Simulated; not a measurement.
# Se10Sb2, r2SCAN: a self-consistent calculation at fixed positions

Program: an electronic-structure code (development build), plane waves with its own PAW datasets. The cell is a known structure type with other elements put in, at an estimated volume. It was generated, and needn't be a real material.

## Input

Lengths are in Å, energies in eV and positions fractional. Keys for the starting density, mixing and convergence are left out.

```yaml
crystal:
  lattice:
    - [3.673087, 6.361972, 0.0]
    - [-3.673087, 6.361972, 0.0]
    - [0.0, 0.0, 7.856188]
  atoms:
    - { symbol: Se, position: [0.3333, 0.3334, 0.542] }
    - { symbol: Se, position: [0.6666, 0.6667, 0.042] }
    - { symbol: Se, position: [0.3333, 0.3334, 0.958] }
    - { symbol: Se, position: [0.6667, 0.6667, 0.458] }
    - { symbol: Sb, position: [0.3333, 0.3334, 0.25] }
    - { symbol: Sb, position: [0.6666, 0.6667, 0.75] }
    - { symbol: Se, position: [0.157, 0.157, 0.25] }
    - { symbol: Se, position: [0.843, 0.314, 0.75] }
    - { symbol: Se, position: [0.686, 0.157, 0.25] }
    - { symbol: Se, position: [0.843, 0.843, 0.75] }
    - { symbol: Se, position: [0.157, 0.686, 0.25] }
    - { symbol: Se, position: [0.314, 0.843, 0.75] }
kpoints:
  mp_grid: { grid: [3, 3, 3], shift: [0.0, 0.0, 0.5] }
magnetization:
  spin_polarized: false
scf:
  occupations: { method: fermi_dirac, width: 0.0172 }
  lower_state_search: "off"
hamiltonian:
  pseudopotentials: { kind: paw }
  xc: r2scan
basis:
  ecutwfc: 500
```

## Result

- Free energy: -67763.9718 eV per cell, -5646.9976 eV per atom (its zero depends on the PAW datasets)
- Energy extrapolated to zero smearing: -67763.9611 eV per cell
- Valence electrons: 190
- k-points at the start of the run: 14
- Spin: not polarised

Electrons near each atom are the smooth valence density's integral over a sphere (radii in Å: Se 1.40, Sb 1.40). The spheres may overlap, only waves up to 11 Å⁻¹ are summed, and the values aren't ionic charges.

| Atom | Electrons |
|---|---|
| Se 1 | 14.95 |
| Se 2 | 14.95 |
| Se 3 | 14.95 |
| Se 4 | 14.95 |
| Sb 5 | 14.15 |
| Sb 6 | 14.15 |
| Se 7 | 15.03 |
| Se 8 | 15.03 |
| Se 9 | 15.02 |
| Se 10 | 15.03 |
| Se 11 | 15.03 |
| Se 12 | 15.03 |

Long-wave Fourier components of the smooth valence density, as its integral over the cell times exp(-iG·r), in electrons:

| h k l | d, Å | Re | Im |
|---|---|---|---|
| 0 1 0 | 6.362 | -21.3 | 0.01 |
| 1 0 0 | 6.362 | -21.3 | -0.01 |
| 1 1 0 | 6.362 | -21.3 | 0.00 |
| 0 1 1 | 4.944 | -28.6 | 0.00 |
| 0 1 -1 | 4.944 | 28.6 | 0.00 |
| 1 0 1 | 4.944 | -28.6 | -0.01 |
| 1 0 -1 | 4.944 | 28.6 | 0.00 |
| 1 1 1 | 4.944 | 28.6 | 0.00 |
| 1 1 -1 | 4.944 | -28.6 | -0.01 |
| 0 0 2 | 3.928 | -53.2 | 0.00 |
| 1 -1 0 | 3.673 | 44.9 | 0.04 |
| 2 1 0 | 3.673 | 44.9 | 0.01 |
| 1 2 0 | 3.673 | 44.9 | -0.03 |
| 0 1 2 | 3.342 | -26.8 | 0.00 |

This state isn't known to be the ground state.
